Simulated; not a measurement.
# Sr3Cl2O8, a composed functional: a self-consistent calculation at fixed positions

Program: an electronic-structure code (development build), plane waves with its own PAW datasets. The cell is a known structure type with other elements put in, then strained and with its atoms displaced. It was generated, and needn't be a real material.

## Input

Lengths are in Å, energies in eV and positions fractional. Keys for the starting density, mixing and convergence are left out.

```yaml
crystal:
  lattice:
    - [2.83551, 4.940358, -0.060741]
    - [-2.793552, 4.916134, -0.089745]
    - [0.021162, -3.390787, 6.912596]
  atoms:
    - { symbol: Sr, position: [0.999541, 0.991898, 0.998284] }
    - { symbol: Sr, position: [0.194763, 0.200329, 0.601749] }
    - { symbol: Sr, position: [0.798748, 0.801985, 0.391153] }
    - { symbol: Cl, position: [0.401334, 0.410522, 0.209381] }
    - { symbol: Cl, position: [0.586268, 0.601409, 0.783999] }
    - { symbol: O, position: [0.334419, 0.318928, 0.965674] }
    - { symbol: O, position: [0.672702, 0.688059, 0.025894] }
    - { symbol: O, position: [0.739487, 0.215827, 0.69325] }
    - { symbol: O, position: [0.744452, 0.725207, 0.693045] }
    - { symbol: O, position: [0.232594, 0.721983, 0.69378] }
    - { symbol: O, position: [0.261869, 0.7839, 0.305621] }
    - { symbol: O, position: [0.765497, 0.271243, 0.311859] }
    - { symbol: O, position: [0.249699, 0.270732, 0.303383] }
kpoints:
  mp_grid: { grid: [4, 4, 3], shift: [0.0, 0.0, 0.5] }
magnetization:
  spin_polarized: false
scf:
  occupations: { method: fermi_dirac }
  lower_state_search: "off"
hamiltonian:
  pseudopotentials: { kind: paw }
  xc: { exchange: { rpbe: 0.27, slater: 0.73 }, correlation: lyp }
basis:
  ecutwfc: 420
```

## Result

- Free energy: -16833.5522 eV per cell, -1294.8886 eV per atom (its zero depends on the PAW datasets)
- Energy extrapolated to zero smearing: -16833.5447 eV per cell
- Valence electrons: 92
- k-points at the start of the run: 26
- Spin: not polarised

Electrons near each atom are the smooth valence density's integral over a sphere (radii in Å: Sr 1.40, Cl 1.28, O 0.95). The spheres may overlap, only waves up to 11 Å⁻¹ are summed, and the values aren't ionic charges.

| Atom | Electrons |
|---|---|
| Sr 1 | 7.99 |
| Sr 2 | 8.03 |
| Sr 3 | 8.02 |
| Cl 4 | 7.00 |
| Cl 5 | 7.15 |
| O 6 | 5.61 |
| O 7 | 5.63 |
| O 8 | 5.56 |
| O 9 | 5.56 |
| O 10 | 5.62 |
| O 11 | 5.59 |
| O 12 | 5.58 |
| O 13 | 5.53 |

Long-wave Fourier components of the smooth valence density, as its integral over the cell times exp(-iG·r), in electrons:

| h k l | d, Å | Re | Im |
|---|---|---|---|
| 0 0 1 | 6.860 | -2.89 | 0.18 |
| 1 1 -1 | 4.825 | -2.14 | 0.72 |
| 1 0 0 | 4.766 | -1.86 | -0.04 |
| 0 1 0 | 4.713 | -2.02 | 0.59 |
| 0 1 -1 | 4.443 | 3.30 | 1.15 |
| 1 0 -1 | 4.439 | 2.15 | 0.10 |
| 1 1 0 | 4.391 | 3.09 | 0.44 |
| 1 1 -2 | 3.614 | -7.65 | 0.16 |
| 1 0 1 | 3.540 | -8.86 | -0.49 |
| 0 1 1 | 3.494 | -7.32 | 0.30 |
| 0 0 2 | 3.430 | -11.6 | 0.45 |
| 0 1 -2 | 3.182 | 9.26 | -0.64 |
| 1 0 -2 | 3.163 | 8.36 | 0.49 |
| 1 1 1 | 3.112 | 7.72 | 1.08 |

This state isn't known to be the ground state.
